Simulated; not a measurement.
# Ag2Br2N2H6Cl, PBEsol: a self-consistent calculation at fixed positions

Program: an electronic-structure code (development build), plane waves with its own PAW datasets. The cell is a crystal's, with a point defect. It was generated, and needn't be a real material.

## Input

Lengths are in Å, energies in eV and positions fractional. Keys for the starting density, mixing and convergence are left out.

```yaml
crystal:
  lattice:
    - [4.362159, 0.00862, 0.007729]
    - [0.012074, 6.127613, -0.03974]
    - [-0.911622, -0.047151, 6.975808]
  atoms:
    - { symbol: Ag, position: [0.664369, 0.262055, 0.034775] }
    - { symbol: Ag, position: [0.346789, 0.746445, 0.969533] }
    - { symbol: Br, position: [0.053007, 0.236119, 0.76301] }
    - { symbol: Br, position: [0.967988, 0.75166, 0.239562] }
    - { symbol: "N", position: [0.450987, 0.26835, 0.303816] }
    - { symbol: "N", position: [0.532005, 0.739787, 0.685154] }
    - { symbol: H, position: [0.625431, 0.247448, 0.441723] }
    - { symbol: H, position: [0.373568, 0.768849, 0.568152] }
    - { symbol: H, position: [0.361891, 0.411872, 0.310816] }
    - { symbol: H, position: [0.663226, 0.899528, 0.675564] }
    - { symbol: H, position: [0.690223, 0.603977, 0.69628] }
    - { symbol: H, position: [0.336854, 0.107281, 0.31123] }
    - { symbol: Cl, position: [0.111261, 0.044422, 0.461854] }
kpoints:
  mp_grid: { grid: [4, 3, 3], shift: [0.0, 0.0, 0.0] }
magnetization:
  spin_polarized: false
scf:
  occupations: { method: gaussian, width: 0.08 }
  lower_state_search: "off"
hamiltonian:
  pseudopotentials: { kind: paw }
  xc: pbesol
total_charge: -1
basis:
  ecutwfc: 420
```

## Result

- Free energy: -22423.6180 eV per cell, -1724.8937 eV per atom (its zero depends on the PAW datasets)
- Energy extrapolated to zero smearing: -22423.6166 eV per cell
- Valence electrons: 76
- k-points at the start of the run: 19
- Spin: not polarised

Electrons near each atom are the smooth valence density's integral over a sphere (radii in Å: Ag 1.40, Br 1.40, N 1.02, H 0.66, Cl 1.28). The spheres may overlap, only waves up to 11 Å⁻¹ are summed, and the values aren't ionic charges.

| Atom | Electrons |
|---|---|
| Ag 1 | 18.00 |
| Ag 2 | 17.95 |
| Br 3 | 6.13 |
| Br 4 | 6.17 |
| N 5 | 5.36 |
| N 6 | 5.30 |
| H 7 | 0.74 |
| H 8 | 0.95 |
| H 9 | 1.06 |
| H 10 | 0.75 |
| H 11 | 0.84 |
| H 12 | 0.88 |
| Cl 13 | 6.54 |

Long-wave Fourier components of the smooth valence density, as its integral over the cell times exp(-iG·r), in electrons:

| h k l | d, Å | Re | Im |
|---|---|---|---|
| 0 0 1 | 6.977 | 22.8 | -2.09 |
| 0 1 0 | 6.127 | 3.85 | -1.62 |
| 0 1 -1 | 4.634 | 0.91 | 1.50 |
| 0 1 1 | 4.574 | -13.6 | 0.85 |
| 1 0 0 | 4.326 | -14.5 | -3.56 |
| 1 0 -1 | 3.907 | -17.3 | 4.28 |
| 1 1 0 | 3.538 | 23.3 | -5.08 |
| 1 -1 0 | 3.530 | -13.7 | -1.82 |
| 0 0 2 | 3.489 | 15.7 | 0.95 |
| 1 0 1 | 3.483 | -10.7 | 2.40 |
| 1 1 -1 | 3.308 | 4.41 | 3.13 |
| 1 -1 -1 | 3.281 | -8.00 | 2.17 |
| 0 2 0 | 3.064 | -35.6 | -0.56 |
| 0 1 -2 | 3.049 | 4.64 | -2.01 |

This state isn't known to be the ground state.
